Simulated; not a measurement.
# Mn3Ni3As3, BLYP: a self-consistent calculation at fixed positions

Program: an electronic-structure code (development build), plane waves with its own PAW datasets. The cell is a known structure type with other elements put in, at an estimated volume. It was generated, and needn't be a real material.

## Input

Lengths are in Å, energies in eV and positions fractional. Keys for the starting density, mixing and convergence are left out.

```yaml
crystal:
  lattice:
    - [6.425479, 0.0, 0.0]
    - [-3.21274, 5.56463, 0.0]
    - [0.0, 0.0, 3.564068]
  atoms:
    - { symbol: Mn, position: [0.594, 0.0, 0.5] }
    - { symbol: Mn, position: [0.406, 0.406, 0.5] }
    - { symbol: Mn, position: [0.0, 0.594, 0.5] }
    - { symbol: Ni, position: [0.257, 0.0, 0.0] }
    - { symbol: Ni, position: [0.743, 0.743, 0.0] }
    - { symbol: Ni, position: [0.0, 0.257, 0.0] }
    - { symbol: As, position: [0.0, 0.0, 0.5] }
    - { symbol: As, position: [0.3333, 0.6667, 0.0] }
    - { symbol: As, position: [0.6667, 0.3333, 0.0] }
kpoints:
  mp_grid: { grid: [3, 3, 5], shift: [0.0, 0.0, 0.0] }
magnetization:
  spin_polarized: false
scf:
  occupations: { method: fermi_dirac }
  lower_state_search: "off"
hamiltonian:
  pseudopotentials: { kind: paw }
  xc: blyp
basis:
  ecutwfc: 420
```

## Result

- Free energy: -43862.0493 eV per cell, -4873.5610 eV per atom (its zero depends on the PAW datasets)
- Energy extrapolated to zero smearing: -43861.7714 eV per cell
- Valence electrons: 144
- k-points at the start of the run: 12
- Spin: not polarised

Electrons near each atom are the smooth valence density's integral over a sphere (radii in Å: Mn 1.40, Ni 1.38, As 1.40). The spheres may overlap, only waves up to 11 Å⁻¹ are summed, and the values aren't ionic charges.

| Atom | Electrons |
|---|---|
| Mn 1 | 14.32 |
| Mn 2 | 14.32 |
| Mn 3 | 14.32 |
| Ni 4 | 17.80 |
| Ni 5 | 17.80 |
| Ni 6 | 17.80 |
| As 7 | 14.47 |
| As 8 | 14.36 |
| As 9 | 14.36 |

Long-wave Fourier components of the smooth valence density, as its integral over the cell times exp(-iG·r), in electrons:

| h k l | d, Å | Re | Im |
|---|---|---|---|
| 0 1 0 | 5.565 | 6.21 | 0.00 |
| 1 0 0 | 5.565 | 6.21 | 0.00 |
| 1 -1 0 | 5.565 | 6.20 | 0.00 |
| 0 0 1 | 3.564 | 20.7 | 0.00 |
| 1 1 0 | 3.213 | 2.26 | -7.24 |
| 1 -2 0 | 3.213 | 2.26 | -7.24 |
| 2 -1 0 | 3.213 | 2.26 | 7.24 |
| 0 1 1 | 3.001 | -0.79 | 0.00 |
| 0 1 -1 | 3.001 | -0.79 | 0.00 |
| 1 0 1 | 3.001 | -0.79 | 0.00 |
| 1 0 -1 | 3.001 | -0.79 | 0.00 |
| 1 -1 1 | 3.001 | -0.80 | 0.00 |
| 1 -1 -1 | 3.001 | -0.80 | 0.00 |
| 0 2 0 | 2.782 | 4.40 | 0.00 |

This state isn't known to be the ground state.
